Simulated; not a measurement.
# RuSr2H6, a composed functional: a self-consistent calculation at fixed positions

Program: an electronic-structure code (development build), plane waves with its own PAW datasets. The cell is strained, with displaced atoms. It was generated, and needn't be a real material.

## Input

Lengths are in Å, energies in eV and positions fractional. Keys for the starting density, mixing and convergence are left out.

```yaml
crystal:
  lattice:
    - [0.003308, 3.734587, 3.689635]
    - [3.712489, 0.016002, 3.676941]
    - [3.714135, 3.72354, 0.014355]
  atoms:
    - { symbol: Ru, position: [0.997581, 0.043111, 0.980513] }
    - { symbol: Sr, position: [0.237989, 0.245755, 0.265792] }
    - { symbol: Sr, position: [0.773779, 0.729451, 0.741201] }
    - { symbol: H, position: [0.788459, 0.208643, 0.216897] }
    - { symbol: H, position: [0.232804, 0.768096, 0.232191] }
    - { symbol: H, position: [0.212664, 0.762062, 0.795373] }
    - { symbol: H, position: [0.754417, 0.24739, 0.770983] }
    - { symbol: H, position: [0.193046, 0.231153, 0.800232] }
    - { symbol: H, position: [0.76462, 0.804026, 0.225991] }
kpoints:
  mp_grid: { grid: [3, 3, 3], shift: [0, 0, 0] }
magnetization:
  spin_polarized: false
scf:
  occupations: { method: fermi_dirac }
hamiltonian:
  pseudopotentials: { kind: paw }
  xc:
    exchange: pbe
    correlation: pbe
    exx: { coeff: 0.418, omega: 0.118 }
basis:
  ecutwfc: 420
```

## Result

The hybrid ran on the mesh above. Its free energy and density were then corrected to a 4×4×4 mesh, by adding the change that a PBE run showed between the two meshes.

- Free energy: -13079.8669 eV per cell, -1453.3185 eV per atom (its zero depends on the PAW datasets)
- Valence electrons: 42
- k-points at the start of the run: 14
- Spin: not polarised

Electrons near each atom are the smooth valence density's integral over a sphere (radii in Å: Ru 1.40, Sr 1.40, H 0.66). The spheres may overlap, only waves up to 11 Å⁻¹ are summed, and the values aren't ionic charges.

| Atom | Electrons |
|---|---|
| Ru 1 | 16.12 |
| Sr 2 | 8.06 |
| Sr 3 | 8.08 |
| H 4 | 0.82 |
| H 5 | 0.68 |
| H 6 | 0.70 |
| H 7 | 0.72 |
| H 8 | 0.91 |
| H 9 | 0.70 |

Long-wave Fourier components of the smooth valence density, as its integral over the cell times exp(-iG·r), in electrons:

| h k l | d, Å | Re | Im |
|---|---|---|---|
| 1 1 1 | 4.289 | 13.5 | -1.66 |
| 1 0 0 | 4.284 | 14.9 | 0.19 |
| 0 0 1 | 4.266 | 12.4 | 1.52 |
| 0 1 0 | 4.264 | 12.1 | -3.42 |
| 1 0 1 | 3.721 | 1.55 | 2.28 |
| 0 1 1 | 3.712 | 1.68 | -2.89 |
| 1 1 0 | 3.676 | 1.39 | -3.36 |
| 1 1 2 | 2.630 | 15.0 | -0.29 |
| 1 -1 0 | 2.626 | 14.5 | 1.86 |
| 2 1 1 | 2.625 | 14.9 | -1.21 |
| 1 2 1 | 2.612 | 14.2 | -2.66 |
| 1 0 -1 | 2.611 | 14.8 | -1.23 |
| 0 1 -1 | 2.606 | 14.1 | -2.24 |
| 2 1 2 | 2.246 | 6.98 | -0.01 |

This state isn't known to be the ground state.
